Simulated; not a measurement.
# Rh4Sb3As, a composed functional: a self-consistent calculation at fixed positions

Program: an electronic-structure code (development build), plane waves with its own PAW datasets. The cell is a crystal's, with a point defect. It was generated, and needn't be a real material.

## Input

Lengths are in Å, energies in eV and positions fractional. Keys for the starting density, mixing and convergence are left out.

```yaml
crystal:
  lattice:
    - [6.409938, 0.042399, -0.029852]
    - [0.039848, 5.792019, -0.028936]
    - [-0.01827, -0.018844, 3.737402]
  atoms:
    - { symbol: Rh, position: [0.156286, 0.007069, 0.196537] }
    - { symbol: Rh, position: [0.842844, 0.978608, 0.734155] }
    - { symbol: Rh, position: [0.75584, 0.464215, 0.744442] }
    - { symbol: Rh, position: [0.316892, 0.513037, 0.294191] }
    - { symbol: Sb, position: [0.605901, 0.205458, 0.318008] }
    - { symbol: Sb, position: [0.366933, 0.822844, 0.761206] }
    - { symbol: Sb, position: [0.101737, 0.338846, 0.774534] }
    - { symbol: As, position: [0.880086, 0.717017, 0.173495] }
kpoints:
  mp_grid: { grid: [3, 3, 5], shift: [0.5, 0.5, 0.0] }
magnetization:
  spin_polarized: false
scf:
  occupations: { method: gaussian, width: 0.1048 }
  lower_state_search: "off"
hamiltonian:
  pseudopotentials: { kind: paw }
  xc:
    exchange: { pbe: { weight: 1.0, kappa: 1.005, mu: 0.1152 } }
    correlation: pbesol
basis:
  ecutwfc: 420
```

## Result

- Free energy: -49347.0062 eV per cell, -6168.3758 eV per atom (its zero depends on the PAW datasets)
- Energy extrapolated to zero smearing: -49346.9948 eV per cell
- Valence electrons: 128
- k-points at the start of the run: 23
- Spin: not polarised

Electrons near each atom are the smooth valence density's integral over a sphere (radii in Å: Rh 1.40, Sb 1.40, As 1.40). The spheres may overlap, only waves up to 11 Å⁻¹ are summed, and the values aren't ionic charges.

| Atom | Electrons |
|---|---|
| Rh 1 | 16.67 |
| Rh 2 | 16.61 |
| Rh 3 | 16.78 |
| Rh 4 | 16.58 |
| Sb 5 | 13.38 |
| Sb 6 | 13.36 |
| Sb 7 | 13.59 |
| As 8 | 14.53 |

Long-wave Fourier components of the smooth valence density, as its integral over the cell times exp(-iG·r), in electrons:

| h k l | d, Å | Re | Im |
|---|---|---|---|
| 1 0 0 | 6.409 | 12.5 | 1.19 |
| 0 1 0 | 5.791 | -0.08 | 0.59 |
| 1 1 0 | 4.326 | 9.86 | 1.95 |
| 1 -1 0 | 4.269 | 5.00 | -3.60 |
| 0 0 1 | 3.737 | 2.29 | 2.21 |
| 1 0 -1 | 3.242 | 25.8 | -8.39 |
| 1 0 1 | 3.215 | -5.58 | 4.22 |
| 2 0 0 | 3.205 | -23.0 | 10.9 |
| 0 1 -1 | 3.154 | 1.77 | 8.10 |
| 0 1 1 | 3.126 | 5.42 | 6.30 |
| 0 2 0 | 2.896 | 14.9 | 10.8 |
| 1 1 -1 | 2.848 | -30.2 | -3.74 |
| 2 1 0 | 2.820 | -26.0 | -7.51 |
| 1 -1 1 | 2.813 | -13.4 | -16.6 |

This state isn't known to be the ground state.
